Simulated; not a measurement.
# As2Mn2Yb, r2SCAN +U: a self-consistent calculation at fixed positions

Program: an electronic-structure code (development build), plane waves with its own PAW datasets. The cell is strained, with displaced atoms. It was generated, and needn't be a real material.

## Input

Lengths are in Å, energies in eV and positions fractional. Keys for the starting density, mixing and convergence are left out.

```yaml
crystal:
  lattice:
    - [2.123806, 3.699495, -0.006866]
    - [-2.113951, 3.693805, -0.00752]
    - [0.001079, -0.013687, 7.018992]
  symmetry: { detect: false, time_reversal: true }
  atoms:
    - { symbol: As, position: [0.346111, 0.33413, 0.20942] }
    - { symbol: As, position: [0.613491, 0.728274, 0.747319] }
    - { symbol: Mn, position: [0.282231, 0.453462, 0.638108], spin: 4.5 }
    - { symbol: Mn, position: [0.647111, 0.664092, 0.367609], spin: 4.5 }
    - { symbol: Yb, position: [0.01741, 0.999869, 0.986842], spin: 1.0 }
kpoints:
  mp_grid: { grid: [5, 5, 3], shift: [0.5, 0.0, 0.5] }
magnetization:
  spin_polarized: true
scf:
  occupations: { method: fermi_dirac, width: 0.0243 }
  lower_state_search: standard
hamiltonian:
  pseudopotentials: { kind: paw }
  xc: r2scan
  hubbard:
    projectors: all-electron-ortho-atomic
    sites: [{ species: Mn, l: d, u_eff: 2.41 }]
basis:
  ecutwfc: 500
```

## Result

- Free energy: -31345.7463 eV per cell, -6269.1493 eV per atom (its zero depends on the PAW datasets)
- Energy extrapolated to zero smearing: -31345.7461 eV per cell
- Valence electrons: 84
- k-points at the start of the run: 38
- Spin: collinear
- Total spin moment of the cell: about 0.0 μB

Electrons near each atom are the smooth valence density's integral over a sphere (radii in Å: As 1.40, Mn 1.40, Yb 1.40). The spheres may overlap, only waves up to 11 Å⁻¹ are summed, and the values aren't ionic charges. The spin moments are the program's own, from other spheres that don't overlap.

| Atom | Electrons | Spin moment, μB |
|---|---|---|
| As 1 | 14.26 | -0.02 |
| As 2 | 14.40 | 0.00 |
| Mn 3 | 14.01 | -4.20 |
| Mn 4 | 13.89 | 4.39 |
| Yb 5 | 22.09 | -0.04 |

Long-wave Fourier components of the smooth valence density, as its integral over the cell times exp(-iG·r), in electrons:

| h k l | d, Å | Re | Im |
|---|---|---|---|
| 0 0 1 | 7.019 | 7.02 | 2.57 |
| 1 1 0 | 3.697 | 1.82 | -0.43 |
| 1 0 0 | 3.681 | -6.16 | -6.03 |
| 0 1 0 | 3.672 | -5.87 | 7.99 |
| 0 0 2 | 3.510 | -6.11 | -2.78 |
| 1 1 -1 | 3.276 | 16.5 | -1.71 |
| 1 1 1 | 3.265 | 22.3 | 2.78 |
| 1 0 -1 | 3.262 | 22.4 | -5.55 |
| 1 0 1 | 3.258 | 20.5 | -0.86 |
| 0 1 -1 | 3.257 | 36.6 | -8.10 |
| 0 1 1 | 3.251 | 15.9 | -5.30 |
| 1 1 -2 | 2.550 | 1.59 | -3.69 |
| 1 0 -2 | 2.542 | 45.8 | -1.61 |
| 1 1 2 | 2.540 | 44.6 | -0.06 |

This state isn't known to be the ground state.
